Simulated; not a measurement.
# Mo2InO8Rb, PBE: a self-consistent calculation at fixed positions

Program: an electronic-structure code (development build), plane waves with its own PAW datasets. The cell matches entry 1524298 of the Crystallography Open Database, at 0.981 times its volume per atom.

## Input

Lengths are in Å, energies in eV and positions fractional. Keys for the starting density, mixing and convergence are left out.

```yaml
crystal:
  lattice:
    - [5.780141, 0.0, 0.0]
    - [-2.890071, 5.00575, 0.0]
    - [0.0, 0.0, 7.574698]
  atoms:
    - { symbol: Mo, position: [0.3333, 0.6667, 0.24013] }
    - { symbol: Mo, position: [0.6667, 0.3333, 0.75987] }
    - { symbol: In, position: [0.0, 0.0, 0.0] }
    - { symbol: O, position: [0.3333, 0.6667, 0.4935] }
    - { symbol: O, position: [0.6667, 0.3333, 0.5065] }
    - { symbol: Rb, position: [0.0, 0.0, 0.5] }
    - { symbol: O, position: [0.151, 0.302, 0.1738] }
    - { symbol: O, position: [0.698, 0.849, 0.1738] }
    - { symbol: O, position: [0.151, 0.849, 0.1738] }
    - { symbol: O, position: [0.302, 0.151, 0.8262] }
    - { symbol: O, position: [0.849, 0.698, 0.8262] }
    - { symbol: O, position: [0.849, 0.151, 0.8262] }
kpoints:
  mp_grid: { grid: [4, 4, 3], shift: [0.0, 0.0, 0.0] }
magnetization:
  spin_polarized: false
scf:
  occupations: { method: fermi_dirac }
  lower_state_search: "off"
hamiltonian:
  pseudopotentials: { kind: paw }
  xc: pbe
basis:
  ecutwfc: 420
```

## Result

- Free energy: -23317.1721 eV per cell, -1943.0977 eV per atom (its zero depends on the PAW datasets)
- Energy extrapolated to zero smearing: -23317.1721 eV per cell
- Valence electrons: 98
- k-points at the start of the run: 17
- Spin: not polarised

Electrons near each atom are the smooth valence density's integral over a sphere (radii in Å: Mo 1.40, In 1.40, O 0.95, Rb 1.40). The spheres may overlap, only waves up to 11 Å⁻¹ are summed, and the values aren't ionic charges.

| Atom | Electrons |
|---|---|
| Mo 1 | 13.17 |
| Mo 2 | 13.17 |
| In 3 | 12.29 |
| O 4 | 5.49 |
| O 5 | 5.49 |
| Rb 6 | 7.48 |
| O 7 | 5.69 |
| O 8 | 5.69 |
| O 9 | 5.69 |
| O 10 | 5.69 |
| O 11 | 5.69 |
| O 12 | 5.69 |

Long-wave Fourier components of the smooth valence density, as its integral over the cell times exp(-iG·r), in electrons:

| h k l | d, Å | Re | Im |
|---|---|---|---|
| 0 0 1 | 7.575 | 9.67 | 0.00 |
| 0 1 0 | 5.006 | 9.82 | 0.00 |
| 1 0 0 | 5.006 | 9.82 | 0.00 |
| 1 -1 0 | 5.006 | 9.80 | 0.00 |
| 0 1 1 | 4.176 | 35.6 | 0.00 |
| 0 1 -1 | 4.176 | -11.2 | 0.00 |
| 1 0 1 | 4.176 | -11.2 | 0.00 |
| 1 0 -1 | 4.176 | 35.6 | 0.00 |
| 1 -1 1 | 4.176 | 35.6 | 0.00 |
| 1 -1 -1 | 4.176 | -11.1 | 0.00 |
| 0 0 2 | 3.787 | -11.3 | 0.00 |
| 0 1 2 | 3.020 | 16.3 | 0.00 |
| 0 1 -2 | 3.020 | 4.47 | 0.00 |
| 1 0 2 | 3.020 | 4.47 | 0.00 |

This state isn't known to be the ground state.
